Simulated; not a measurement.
# Li5Sb2, r2SCAN: a self-consistent calculation at fixed positions

Program: an electronic-structure code (development build), plane waves with its own PAW datasets. The cell is a crystal's, with a point defect. It was generated, and needn't be a real material.

## Input

Lengths are in Å, energies in eV and positions fractional. Keys for the starting density, mixing and convergence are left out.

```yaml
crystal:
  lattice:
    - [-3.268375, 6.540646, 3.26091]
    - [3.271367, -0.042543, 3.348988]
    - [3.238538, 3.260262, -0.009714]
  atoms:
    - { symbol: Li, position: [0.246718, 0.742823, 0.52674] }
    - { symbol: Li, position: [0.728207, 0.317662, 0.521988] }
    - { symbol: Li, position: [0.61543, 0.841925, 0.264345] }
    - { symbol: Li, position: [0.347858, 0.087238, 0.795085] }
    - { symbol: Li, position: [0.868607, 0.568183, 0.804492] }
    - { symbol: Sb, position: [0.0256, 0.003466, 0.018041] }
    - { symbol: Sb, position: [0.493258, 0.495068, 0.004601] }
kpoints:
  mp_grid: { grid: [3, 5, 5], shift: [0.5, 0.0, 0.0] }
magnetization:
  spin_polarized: false
scf:
  occupations: { method: fermi_dirac }
  lower_state_search: "off"
hamiltonian:
  pseudopotentials: { kind: paw }
  xc: r2scan
basis:
  ecutwfc: 500
```

## Result

- Free energy: -14027.5093 eV per cell, -2003.9299 eV per atom (its zero depends on the PAW datasets)
- Energy extrapolated to zero smearing: -14027.4733 eV per cell
- Valence electrons: 45
- k-points at the start of the run: 38
- Spin: not polarised

Electrons near each atom are the smooth valence density's integral over a sphere (radii in Å: Li 1.40, Sb 1.40). The spheres may overlap, only waves up to 11 Å⁻¹ are summed, and the values aren't ionic charges.

| Atom | Electrons |
|---|---|
| Li 1 | 2.46 |
| Li 2 | 2.48 |
| Li 3 | 2.69 |
| Li 4 | 2.85 |
| Li 5 | 2.67 |
| Sb 6 | 13.10 |
| Sb 7 | 13.19 |

Long-wave Fourier components of the smooth valence density, as its integral over the cell times exp(-iG·r), in electrons:

| h k l | d, Å | Re | Im |
|---|---|---|---|
| 1 0 0 | 7.548 | -2.17 | -1.26 |
| 0 1 0 | 4.036 | 0.01 | 1.18 |
| 1 0 1 | 3.957 | 1.72 | -1.45 |
| 0 1 1 | 3.930 | 2.48 | -3.19 |
| 1 -1 0 | 3.841 | 17.0 | -4.42 |
| 0 0 1 | 3.790 | 18.2 | 0.99 |
| 1 1 1 | 3.776 | 16.9 | -3.62 |
| 2 0 0 | 3.774 | 15.9 | -1.18 |
| 1 1 0 | 3.331 | 17.4 | -3.55 |
| 2 0 1 | 3.276 | 16.1 | -3.12 |
| 1 -1 -1 | 3.254 | 16.5 | 1.27 |
| 2 -1 0 | 3.025 | -1.20 | -4.24 |
| 1 0 -1 | 3.009 | -1.00 | -2.58 |
| 2 1 1 | 3.006 | -2.42 | -6.46 |

This state isn't known to be the ground state.
